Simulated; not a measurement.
# Cd2In3S8, a composed functional: a self-consistent calculation at fixed positions

Program: an electronic-structure code (development build), plane waves with its own PAW datasets. The cell is a crystal's, with a point defect. It was generated, and needn't be a real material.

## Input

Lengths are in Å, energies in eV and positions fractional. Keys for the starting density, mixing and convergence are left out.

```yaml
crystal:
  lattice:
    - [-0.001364, 5.226571, 5.225023]
    - [5.281018, 0.005718, 5.217941]
    - [5.357659, 5.296131, -0.070923]
  atoms:
    - { symbol: Cd, position: [0.991378, 0.014396, 0.008979] }
    - { symbol: Cd, position: [0.235024, 0.255102, 0.245217] }
    - { symbol: In, position: [0.133992, 0.630584, 0.632538] }
    - { symbol: In, position: [0.617481, 0.628528, 0.148952] }
    - { symbol: In, position: [0.629668, 0.120776, 0.627783] }
    - { symbol: S, position: [0.385666, 0.374248, 0.393251] }
    - { symbol: S, position: [0.403428, 0.873798, 0.857581] }
    - { symbol: S, position: [0.391266, 0.388441, 0.834123] }
    - { symbol: S, position: [0.860623, 0.400778, 0.865871] }
    - { symbol: S, position: [0.854999, 0.379709, 0.37889] }
    - { symbol: S, position: [0.849274, 0.876526, 0.852734] }
    - { symbol: S, position: [0.361333, 0.853725, 0.393133] }
    - { symbol: S, position: [0.85728, 0.84987, 0.400802] }
kpoints:
  mp_grid: { grid: [3, 3, 3], shift: [0.0, 0.0, 0.5] }
magnetization:
  spin_polarized: false
scf:
  occupations: { method: fermi_dirac }
  lower_state_search: "off"
hamiltonian:
  pseudopotentials: { kind: paw }
  xc: { exchange: { rpbe: 0.34, b88: 0.66 }, correlation: lyp }
basis:
  ecutwfc: 420
```

## Result

- Free energy: -40617.4779 eV per cell, -3124.4214 eV per atom (its zero depends on the PAW datasets)
- Energy extrapolated to zero smearing: -40617.2956 eV per cell
- Valence electrons: 127
- k-points at the start of the run: 14
- Spin: not polarised

Electrons near each atom are the smooth valence density's integral over a sphere (radii in Å: Cd 1.40, In 1.40, S 1.32). The spheres may overlap, only waves up to 11 Å⁻¹ are summed, and the values aren't ionic charges.

| Atom | Electrons |
|---|---|
| Cd 1 | 18.88 |
| Cd 2 | 18.91 |
| In 3 | 11.63 |
| In 4 | 11.53 |
| In 5 | 11.68 |
| S 6 | 5.41 |
| S 7 | 5.26 |
| S 8 | 5.34 |
| S 9 | 5.26 |
| S 10 | 5.42 |
| S 11 | 5.50 |
| S 12 | 5.42 |
| S 13 | 5.23 |

Long-wave Fourier components of the smooth valence density, as its integral over the cell times exp(-iG·r), in electrons:

| h k l | d, Å | Re | Im |
|---|---|---|---|
| 0 0 1 | 6.178 | 6.26 | -8.27 |
| 1 0 0 | 6.071 | 8.42 | -6.95 |
| 1 1 1 | 6.069 | -11.5 | -7.38 |
| 0 1 0 | 6.061 | 8.03 | -9.03 |
| 0 1 1 | 5.319 | 0.67 | 7.78 |
| 1 0 1 | 5.258 | 1.36 | 7.85 |
| 1 1 0 | 5.256 | 0.84 | 8.51 |
| 1 0 -1 | 3.766 | 22.2 | 2.77 |
| 1 1 2 | 3.766 | 39.7 | -0.96 |
| 0 1 -1 | 3.740 | 22.1 | -3.41 |
| 1 -1 0 | 3.713 | 21.4 | 4.91 |
| 1 2 1 | 3.712 | 38.6 | -4.52 |
| 2 1 1 | 3.695 | 39.2 | 3.84 |
| 0 1 2 | 3.230 | 20.7 | 13.8 |

This state isn't known to be the ground state.
